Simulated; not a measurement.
# F8Fe4Mn2, a composed functional: a self-consistent calculation at fixed positions

Program: an electronic-structure code (development build), plane waves with its own PAW datasets. The cell is a known structure type with other elements put in, then strained and with its atoms displaced. It was generated, and needn't be a real material.

## Input

Lengths are in Å, energies in eV and positions fractional. Keys for the starting density, mixing and convergence are left out.

```yaml
crystal:
  lattice:
    - [0.028435, 4.511225, 4.485254]
    - [4.497552, -0.000875, 4.514564]
    - [4.474574, 4.517558, 0.022103]
  atoms:
    - { symbol: F, position: [0.24345, 0.259184, 0.280332] }
    - { symbol: F, position: [0.329072, 0.755382, 0.707611] }
    - { symbol: F, position: [0.256902, 0.266628, 0.722561] }
    - { symbol: F, position: [0.750634, 0.266198, 0.721396] }
    - { symbol: F, position: [0.689215, 0.281434, 0.276585] }
    - { symbol: F, position: [0.735782, 0.725249, 0.744472] }
    - { symbol: F, position: [0.26725, 0.673167, 0.294945] }
    - { symbol: F, position: [0.742325, 0.743251, 0.285217] }
    - { symbol: Fe, position: [0.511436, 0.492898, 0.488811] }
    - { symbol: Fe, position: [0.005248, 0.512941, 0.466849] }
    - { symbol: Fe, position: [0.506604, 0.481277, 0.971971] }
    - { symbol: Fe, position: [0.509746, 0.997128, 0.486807] }
    - { symbol: Mn, position: [0.156037, 0.100377, 0.126595] }
    - { symbol: Mn, position: [0.874664, 0.899799, 0.880692] }
kpoints:
  mp_grid: { grid: [4, 4, 4], shift: [0.0, 0.0, 0.5] }
magnetization:
  spin_polarized: false
scf:
  occupations: { method: fermi_dirac }
  lower_state_search: "off"
hamiltonian:
  pseudopotentials: { kind: paw }
  xc: { exchange: { pbe: 0.24, rpbe: 0.76 }, correlation: pbe }
basis:
  ecutwfc: 420
```

## Result

- Free energy: -32202.2458 eV per cell, -2300.1604 eV per atom (its zero depends on the PAW datasets)
- Energy extrapolated to zero smearing: -32201.6568 eV per cell
- Valence electrons: 150
- k-points at the start of the run: 32
- Spin: not polarised

Electrons near each atom are the smooth valence density's integral over a sphere (radii in Å: F 0.96, Fe 1.40, Mn 1.40). The spheres may overlap, only waves up to 11 Å⁻¹ are summed, and the values aren't ionic charges.

| Atom | Electrons |
|---|---|
| F 1 | 6.71 |
| F 2 | 6.73 |
| F 3 | 6.68 |
| F 4 | 6.72 |
| F 5 | 6.71 |
| F 6 | 6.67 |
| F 7 | 6.72 |
| F 8 | 6.72 |
| Fe 9 | 15.70 |
| Fe 10 | 15.67 |
| Fe 11 | 15.37 |
| Fe 12 | 15.62 |
| Mn 13 | 13.99 |
| Mn 14 | 14.16 |

Long-wave Fourier components of the smooth valence density, as its integral over the cell times exp(-iG·r), in electrons:

| h k l | d, Å | Re | Im |
|---|---|---|---|
| 0 1 0 | 5.207 | -13.8 | -1.51 |
| 1 1 1 | 5.206 | 16.6 | 6.57 |
| 0 0 1 | 5.171 | -18.8 | -2.78 |
| 1 0 0 | 5.162 | -18.6 | 0.75 |
| 1 0 1 | 4.515 | -1.59 | -2.57 |
| 1 1 0 | 4.489 | 0.27 | 1.23 |
| 0 1 1 | 4.472 | 5.29 | 0.04 |
| 1 2 1 | 3.186 | -21.3 | 7.24 |
| 0 1 -1 | 3.186 | 22.7 | -4.41 |
| 2 1 1 | 3.181 | -22.9 | 2.44 |
| 1 1 2 | 3.179 | -22.4 | 3.57 |
| 1 -1 0 | 3.175 | 22.9 | -2.26 |
| 1 0 -1 | 3.150 | 23.8 | 2.63 |
| 1 -1 1 | 2.722 | 31.1 | 0.43 |

This state isn't known to be the ground state.
